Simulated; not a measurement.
# As8Pa4, PBE: a self-consistent calculation at fixed positions

Program: an electronic-structure code (development build), plane waves with its own PAW datasets. The cell is strained, with displaced atoms. It was generated, and needn't be a real material.

## Input

Lengths are in Å, energies in eV and positions fractional. Keys for the starting density, mixing and convergence are left out.

```yaml
crystal:
  lattice:
    - [8.126153, -0.054851, -0.138115]
    - [-0.027425, 4.165237, -0.048887]
    - [-0.141439, -0.100127, 7.988211]
  atoms:
    - { symbol: As, position: [0.995618, 0.494908, 0.339934] }
    - { symbol: As, position: [0.502372, 0.507736, 0.332256] }
    - { symbol: As, position: [0.256218, 0.989622, 0.668578] }
    - { symbol: As, position: [0.748106, 0.993821, 0.674978] }
    - { symbol: As, position: [0.994325, 0.004466, 0.995176] }
    - { symbol: As, position: [0.506224, 0.007096, 0.000973] }
    - { symbol: As, position: [0.251385, 0.501592, 0.996089] }
    - { symbol: As, position: [0.749163, 0.501881, 0.000201] }
    - { symbol: Pa, position: [0.998014, 0.497003, 0.734031] }
    - { symbol: Pa, position: [0.499244, 0.503744, 0.734825] }
    - { symbol: Pa, position: [0.248715, 0.010812, 0.275191] }
    - { symbol: Pa, position: [0.751124, 0.00893, 0.265371] }
kpoints:
  mp_grid: { grid: [3, 4, 3], shift: [0.0, 0.5, 0.0] }
magnetization:
  spin_polarized: false
scf:
  occupations: { method: fermi_dirac }
  lower_state_search: "off"
hamiltonian:
  pseudopotentials: { kind: paw }
  xc: pbe
basis:
  ecutwfc: 420
```

## Result

- Free energy: -93450.6622 eV per cell, -7787.5552 eV per atom (its zero depends on the PAW datasets)
- Energy extrapolated to zero smearing: -93450.5220 eV per cell
- Valence electrons: 172
- k-points at the start of the run: 18
- Spin: not polarised

Electrons near each atom are the smooth valence density's integral over a sphere (radii in Å: As 1.40, Pa 1.40). The spheres may overlap, only waves up to 11 Å⁻¹ are summed, and the values aren't ionic charges.

| Atom | Electrons |
|---|---|
| As 1 | 14.19 |
| As 2 | 14.17 |
| As 3 | 14.18 |
| As 4 | 14.18 |
| As 5 | 14.12 |
| As 6 | 14.13 |
| As 7 | 14.10 |
| As 8 | 14.15 |
| Pa 9 | 9.70 |
| Pa 10 | 9.71 |
| Pa 11 | 9.65 |
| Pa 12 | 9.71 |

Long-wave Fourier components of the smooth valence density, as its integral over the cell times exp(-iG·r), in electrons:

| h k l | d, Å | Re | Im |
|---|---|---|---|
| 1 0 0 | 8.122 | -0.75 | 1.75 |
| 0 0 1 | 7.983 | 23.4 | 1.44 |
| 1 0 -1 | 5.795 | -1.04 | 1.68 |
| 1 0 1 | 5.596 | 0.10 | 1.78 |
| 0 1 0 | 4.164 | -0.09 | -0.02 |
| 2 0 0 | 4.061 | -0.02 | 1.16 |
| 0 0 2 | 3.991 | -4.66 | 3.12 |
| 0 1 -1 | 3.730 | 2.30 | -15.1 |
| 1 -1 0 | 3.727 | -0.57 | 1.43 |
| 1 1 0 | 3.684 | -0.09 | -0.70 |
| 2 0 -1 | 3.672 | -0.09 | 13.7 |
| 0 1 1 | 3.655 | -1.11 | 13.2 |
| 1 0 -2 | 3.633 | 0.61 | -2.16 |
| 2 0 1 | 3.570 | -1.22 | -15.1 |

This state isn't known to be the ground state.
